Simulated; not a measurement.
# Sm3Zn2As3, PBE: a self-consistent calculation at fixed positions

Program: an electronic-structure code (development build), plane waves with its own PAW datasets. The cell is a crystal's, with a point defect. It was generated, and needn't be a real material.

## Input

Lengths are in Å, energies in eV and positions fractional. Keys for the starting density, mixing and convergence are left out.

```yaml
crystal:
  lattice:
    - [0.046106, 4.465563, -0.045911]
    - [8.19945, -2.146068, -0.015649]
    - [2.791404, 0.09694, -6.388902]
  atoms:
    - { symbol: Sm, position: [0.131424, 0.297981, 0.405346] }
    - { symbol: Sm, position: [0.859935, 0.713212, 0.577473] }
    - { symbol: Sm, position: [0.005779, 0.009526, 0.98608] }
    - { symbol: Zn, position: [0.361777, 0.67593, 0.971031] }
    - { symbol: Zn, position: [0.68928, 0.349881, 0.034604] }
    - { symbol: As, position: [0.213198, 0.4064, 0.858367] }
    - { symbol: As, position: [0.507853, 0.972625, 0.674969] }
    - { symbol: As, position: [0.528368, 0.020133, 0.328707] }
kpoints:
  mp_grid: { grid: [4, 3, 3], shift: [0.0, 0.5, 0.0] }
magnetization:
  spin_polarized: false
scf:
  occupations: { method: fermi_dirac }
  lower_state_search: "off"
hamiltonian:
  pseudopotentials: { kind: paw }
  xc: pbe
basis:
  ecutwfc: 420
```

## Result

- Free energy: -45930.4763 eV per cell, -5741.3095 eV per atom (its zero depends on the PAW datasets)
- Energy extrapolated to zero smearing: -45929.1632 eV per cell
- Valence electrons: 117
- k-points at the start of the run: 19
- Spin: not polarised

Electrons near each atom are the smooth valence density's integral over a sphere (radii in Å: Sm 1.40, Zn 1.40, As 1.40). The spheres may overlap, only waves up to 11 Å⁻¹ are summed, and the values aren't ionic charges.

| Atom | Electrons |
|---|---|
| Sm 1 | 13.60 |
| Sm 2 | 13.62 |
| Sm 3 | 13.64 |
| Zn 4 | 11.13 |
| Zn 5 | 11.24 |
| As 6 | 14.11 |
| As 7 | 14.22 |
| As 8 | 14.17 |

Long-wave Fourier components of the smooth valence density, as its integral over the cell times exp(-iG·r), in electrons:

| h k l | d, Å | Re | Im |
|---|---|---|---|
| 0 1 0 | 7.519 | 11.1 | -6.74 |
| 0 0 1 | 6.375 | 7.82 | 10.2 |
| 0 1 1 | 6.272 | -25.8 | -11.9 |
| 1 0 0 | 4.292 | -5.07 | -7.47 |
| 1 -1 0 | 4.267 | -4.95 | 16.5 |
| 0 1 -1 | 4.111 | 0.87 | 0.62 |
| 0 2 1 | 4.029 | 5.24 | 10.0 |
| 1 0 1 | 3.807 | 6.60 | -6.42 |
| 0 2 0 | 3.760 | 10.2 | 12.9 |
| 1 -1 -1 | 3.713 | 9.36 | 1.52 |
| 0 1 2 | 3.484 | 7.78 | -3.64 |
| 1 -1 1 | 3.400 | 0.26 | 10.2 |
| 1 1 1 | 3.393 | 40.1 | -7.17 |
| 1 0 -1 | 3.356 | -3.70 | -8.83 |

This state isn't known to be the ground state.
